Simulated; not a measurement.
# Ba4Sb4Li4, r2SCAN: a self-consistent calculation at fixed positions

Program: an electronic-structure code (development build), plane waves with its own PAW datasets. The cell is strained, with displaced atoms. It was generated, and needn't be a real material.

## Input

Lengths are in Å, energies in eV and positions fractional. Keys for the starting density, mixing and convergence are left out.

```yaml
crystal:
  lattice:
    - [7.302271, 4.152708, 0.102693]
    - [-2.497856, 4.263154, -0.004727]
    - [4.998905, -0.008201, 9.243324]
  atoms:
    - { symbol: Ba, position: [0.997743, 0.994107, 0.004797] }
    - { symbol: Ba, position: [0.497742, 0.508843, 0.000772] }
    - { symbol: Ba, position: [0.251517, 0.745853, 0.49747] }
    - { symbol: Ba, position: [0.747091, 0.25076, 0.505609] }
    - { symbol: Sb, position: [0.213886, 0.123931, 0.249086] }
    - { symbol: Sb, position: [0.707136, 0.6312, 0.256593] }
    - { symbol: Sb, position: [0.28385, 0.384048, 0.756264] }
    - { symbol: Sb, position: [0.790884, 0.880438, 0.751094] }
    - { symbol: Li, position: [0.045509, 0.624588, 0.242874] }
    - { symbol: Li, position: [0.544763, 0.131547, 0.247969] }
    - { symbol: Li, position: [0.459693, 0.86863, 0.751301] }
    - { symbol: Li, position: [0.965833, 0.376914, 0.748448] }
kpoints:
  mp_grid: { grid: [3, 4, 2], shift: [0.5, 0.5, 0.5] }
magnetization:
  spin_polarized: false
scf:
  occupations: { method: fermi_dirac, width: 0.0437 }
  lower_state_search: "off"
hamiltonian:
  pseudopotentials: { kind: paw }
  xc: r2scan
basis:
  ecutwfc: 500
```

## Result

- Free energy: -50688.6194 eV per cell, -4224.0516 eV per atom (its zero depends on the PAW datasets)
- Energy extrapolated to zero smearing: -50688.6194 eV per cell
- Valence electrons: 112
- k-points at the start of the run: 12
- Spin: not polarised

Electrons near each atom are the smooth valence density's integral over a sphere (radii in Å: Ba 1.40, Sb 1.40, Li 1.40). The spheres may overlap, only waves up to 11 Å⁻¹ are summed, and the values aren't ionic charges.

| Atom | Electrons |
|---|---|
| Ba 1 | 7.34 |
| Ba 2 | 7.34 |
| Ba 3 | 7.34 |
| Ba 4 | 7.34 |
| Sb 5 | 13.22 |
| Sb 6 | 13.22 |
| Sb 7 | 13.22 |
| Sb 8 | 13.22 |
| Li 9 | 2.63 |
| Li 10 | 2.64 |
| Li 11 | 2.63 |
| Li 12 | 2.65 |

Long-wave Fourier components of the smooth valence density, as the integral over the cell of the density times exp(-iG·r), in electrons:

| h k l | d, Å | Re | Im |
|---|---|---|---|
| 0 0 1 | 9.188 | 0.31 | -0.13 |
| 1 0 1 | 7.709 | -0.01 | -0.12 |
| 1 0 0 | 7.569 | -0.18 | -0.40 |
| 1 0 2 | 5.006 | 0.06 | -0.67 |
| 1 0 -1 | 4.893 | 0.53 | -1.88 |
| 0 1 -1 | 4.773 | -0.07 | 0.72 |
| 0 1 0 | 4.769 | -0.13 | 1.17 |
| 0 0 2 | 4.594 | -32.9 | 1.04 |
| 1 -1 1 | 4.282 | -6.65 | -0.49 |
| 1 1 0 | 4.235 | -5.28 | 0.89 |
| 2 0 1 | 4.199 | -3.53 | 0.41 |
| 1 -1 2 | 3.902 | -30.0 | 0.32 |
| 1 1 1 | 3.861 | -30.2 | 1.39 |
| 1 -1 0 | 3.861 | 29.5 | 1.83 |

This state isn't known to be the ground state.
